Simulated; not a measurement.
# GeLiAl, BLYP: a self-consistent calculation at fixed positions

Program: an electronic-structure code (development build), plane waves with its own PAW datasets. The cell matches entry 2014790 of the Crystallography Open Database, at 0.984 times its volume per atom.

## Input

Lengths are in Å, energies in eV and positions fractional. Keys for the starting density, mixing and convergence are left out.

```yaml
crystal:
  lattice:
    - [0.0, 2.972887, 2.972887]
    - [2.972887, 0.0, 2.972887]
    - [2.972887, 2.972887, 0.0]
  atoms:
    - { symbol: Ge, position: [0.5, 0.5, 0.5] }
    - { symbol: Li, position: [0.75, 0.75, 0.75] }
    - { symbol: Al, position: [0.25, 0.25, 0.25] }
kpoints:
  mp_grid: { grid: [5, 5, 5], shift: [0.0, 0.0, 0.0] }
magnetization:
  spin_polarized: false
scf:
  occupations: { method: fermi_dirac }
  lower_state_search: "off"
hamiltonian:
  pseudopotentials: { kind: paw }
  xc: blyp
basis:
  ecutwfc: 420
```

## Result

- Free energy: -5051.8250 eV per cell, -1683.9417 eV per atom (its zero depends on the PAW datasets)
- Energy extrapolated to zero smearing: -5051.8231 eV per cell
- Valence electrons: 20
- k-points at the start of the run: 10
- Spin: not polarised

Electrons near each atom are the smooth valence density's integral over a sphere (radii in Å: Ge 1.40, Li 1.40, Al 1.40). The spheres may overlap, only waves up to 11 Å⁻¹ are summed, and the values aren't ionic charges.

| Atom | Electrons |
|---|---|
| Ge 1 | 13.36 |
| Li 2 | 2.94 |
| Al 3 | 2.15 |

Long-wave Fourier components of the smooth valence density, as its integral over the cell times exp(-iG·r), in electrons:

| h k l | d, Å | Re | Im |
|---|---|---|---|
| 0 0 1 | 3.433 | -10.5 | 1.17 |
| 0 1 0 | 3.433 | -10.5 | 1.17 |
| 1 0 0 | 3.433 | -10.5 | 1.17 |
| 1 1 1 | 3.433 | -10.5 | -1.17 |
| 0 1 1 | 2.973 | 7.38 | 0.00 |
| 1 0 1 | 2.973 | 7.38 | 0.00 |
| 1 1 0 | 2.973 | 7.38 | 0.00 |
| 0 1 -1 | 2.102 | 8.99 | 0.00 |
| 1 0 -1 | 2.102 | 8.99 | 0.00 |
| 1 1 2 | 2.102 | 8.99 | 0.00 |
| 1 2 1 | 2.102 | 8.99 | 0.00 |
| 1 -1 0 | 2.102 | 8.99 | 0.00 |
| 2 1 1 | 2.102 | 8.99 | 0.00 |
| 0 1 2 | 1.793 | -6.53 | -1.58 |

This state isn't known to be the ground state.
